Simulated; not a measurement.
# F6Nb2YOs2Si2, PBEsol: a self-consistent calculation at fixed positions

Program: an electronic-structure code (development build), plane waves with its own PAW datasets. The cell is a stack of two films. It was generated, and needn't be a real material.

## Input

Lengths are in Å, energies in eV and positions fractional. Keys for the starting density, mixing and convergence are left out.

```yaml
crystal:
  lattice:
    - [4.282411, -0.021741, 0.044449]
    - [-2.164317, 4.619506, -0.000778]
    - [0.114832, 0.052117, 10.961151]
  atoms:
    - { symbol: F, position: [0.935788, 0.32784, 0.341829] }
    - { symbol: F, position: [0.318369, 0.908798, 0.342439] }
    - { symbol: F, position: [0.733626, 0.714758, 0.331901] }
    - { symbol: F, position: [0.425306, 0.669891, 0.061352] }
    - { symbol: F, position: [0.999836, 0.06088, 0.063608] }
    - { symbol: F, position: [0.553419, 0.215736, 0.067504] }
    - { symbol: Nb, position: [0.988752, 0.620936, 0.4767] }
    - { symbol: Nb, position: [0.666812, 0.971118, 0.211818] }
    - { symbol: "Y", position: [0.176783, 0.919665, 0.783095] }
    - { symbol: Os, position: [0.86733, 0.375595, 0.677137] }
    - { symbol: Os, position: [0.480757, 0.517253, 0.881062] }
    - { symbol: Si, position: [0.510269, 0.577356, 0.630035] }
    - { symbol: Si, position: [0.867645, 0.301119, 0.916575] }
kpoints:
  mp_grid: { grid: [5, 4, 2], shift: [0.0, 0.0, 0.5] }
magnetization:
  spin_polarized: false
scf:
  occupations: { method: fermi_dirac }
  lower_state_search: "off"
hamiltonian:
  pseudopotentials: { kind: paw }
  xc: pbesol
basis:
  ecutwfc: 420
```

## Result

- Free energy: -41332.5072 eV per cell, -3179.4236 eV per atom (its zero depends on the PAW datasets)
- Energy extrapolated to zero smearing: -41332.3184 eV per cell
- Valence electrons: 119
- k-points at the start of the run: 20
- Spin: not polarised

Electrons near each atom are the smooth valence density's integral over a sphere (radii in Å: F 0.96, Nb 1.40, Y 1.40, Os 1.40, Si 1.40). The spheres may overlap, only waves up to 11 Å⁻¹ are summed, and the values aren't ionic charges.

| Atom | Electrons |
|---|---|
| F 1 | 6.70 |
| F 2 | 6.77 |
| F 3 | 6.76 |
| F 4 | 6.67 |
| F 5 | 6.69 |
| F 6 | 6.68 |
| Nb 7 | 11.44 |
| Nb 8 | 11.39 |
| Y 9 | 8.97 |
| Os 10 | 15.10 |
| Os 11 | 14.87 |
| Si 12 | 3.70 |
| Si 13 | 3.57 |

Long-wave Fourier components of the smooth valence density, as its integral over the cell times exp(-iG·r), in electrons:

| h k l | d, Å | Re | Im |
|---|---|---|---|
| 0 0 1 | 10.959 | 6.07 | -0.53 |
| 0 0 2 | 5.479 | -7.89 | 7.21 |
| 0 1 0 | 4.608 | -9.98 | 4.35 |
| 0 1 1 | 4.263 | 16.9 | -28.3 |
| 0 1 -1 | 4.234 | 0.78 | 14.1 |
| 1 -1 0 | 3.898 | -10.2 | 1.23 |
| 1 0 0 | 3.868 | 0.41 | 12.4 |
| 1 -1 1 | 3.690 | 31.5 | 14.3 |
| 1 0 1 | 3.674 | -15.4 | -1.61 |
| 1 -1 -1 | 3.656 | 8.05 | 8.53 |
| 0 0 3 | 3.653 | 12.3 | -11.9 |
| 1 0 -1 | 3.621 | -30.6 | -9.76 |
| 0 1 2 | 3.544 | -23.5 | -7.14 |
| 0 1 -2 | 3.510 | 1.31 | 9.60 |

This state isn't known to be the ground state.
